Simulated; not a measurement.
# Tm2Rh4Ge4, PBE: a self-consistent calculation at fixed positions

Program: an electronic-structure code (development build), plane waves with its own PAW datasets. The cell is strained, with displaced atoms. It was generated, and needn't be a real material.

## Input

Lengths are in Å, energies in eV and positions fractional. Keys for the starting density, mixing and convergence are left out.

```yaml
crystal:
  lattice:
    - [-2.253138, 2.240773, 5.371714]
    - [4.175111, -0.086634, -0.098087]
    - [-0.173268, 8.069337, 0.289006]
  atoms:
    - { symbol: Tm, position: [0.031716, 0.050806, 0.989862] }
    - { symbol: Tm, position: [0.017553, 0.023522, 0.506407] }
    - { symbol: Rh, position: [0.501091, 0.249644, 0.616367] }
    - { symbol: Rh, position: [0.484113, 0.229502, 0.13044] }
    - { symbol: Rh, position: [0.504827, 0.771119, 0.867234] }
    - { symbol: Rh, position: [0.481712, 0.697634, 0.382945] }
    - { symbol: Ge, position: [0.752209, 0.351188, 0.321058] }
    - { symbol: Ge, position: [0.746516, 0.405972, 0.809755] }
    - { symbol: Ge, position: [0.266493, 0.669163, 0.179061] }
    - { symbol: Ge, position: [0.234939, 0.620332, 0.690825] }
kpoints:
  mp_grid: { grid: [4, 5, 3], shift: [0.5, 0.5, 0.0] }
magnetization:
  spin_polarized: false
scf:
  occupations: { method: fermi_dirac }
  lower_state_search: "off"
hamiltonian:
  pseudopotentials: { kind: paw }
  xc: pbe
basis:
  ecutwfc: 420
```

## Result

- Free energy: -68621.1842 eV per cell, -6862.1184 eV per atom (its zero depends on the PAW datasets)
- Energy extrapolated to zero smearing: -68620.7758 eV per cell
- Valence electrons: 170
- k-points at the start of the run: 30
- Spin: not polarised

Electrons near each atom are the smooth valence density's integral over a sphere (radii in Å: Tm 1.40, Rh 1.40, Ge 1.40). The spheres may overlap, only waves up to 11 Å⁻¹ are summed, and the values aren't ionic charges.

| Atom | Electrons |
|---|---|
| Tm 1 | 20.85 |
| Tm 2 | 20.88 |
| Rh 3 | 16.57 |
| Rh 4 | 16.60 |
| Rh 5 | 16.53 |
| Rh 6 | 16.48 |
| Ge 7 | 13.39 |
| Ge 8 | 13.39 |
| Ge 9 | 13.67 |
| Ge 10 | 13.46 |

Long-wave Fourier components of the smooth valence density, as its integral over the cell times exp(-iG·r), in electrons:

| h k l | d, Å | Re | Im |
|---|---|---|---|
| 0 0 1 | 7.347 | -2.06 | 3.06 |
| 1 0 1 | 5.463 | -1.77 | 0.77 |
| 1 0 0 | 5.237 | -18.9 | -8.58 |
| 1 -1 0 | 3.934 | 4.51 | 0.39 |
| 1 0 2 | 3.846 | 2.84 | -4.59 |
| 0 1 0 | 3.816 | 4.94 | -6.76 |
| 1 -1 1 | 3.752 | -2.60 | 3.20 |
| 0 0 2 | 3.674 | 6.14 | 0.84 |
| 1 0 -1 | 3.616 | 2.23 | -5.74 |
| 0 1 1 | 3.585 | 2.35 | -0.23 |
| 1 -1 -1 | 3.240 | -1.95 | -1.20 |
| 0 1 -1 | 3.217 | 6.11 | 0.99 |
| 1 -1 2 | 2.955 | 26.5 | 7.04 |
| 2 -1 1 | 2.906 | 0.27 | 7.54 |

This state isn't known to be the ground state.
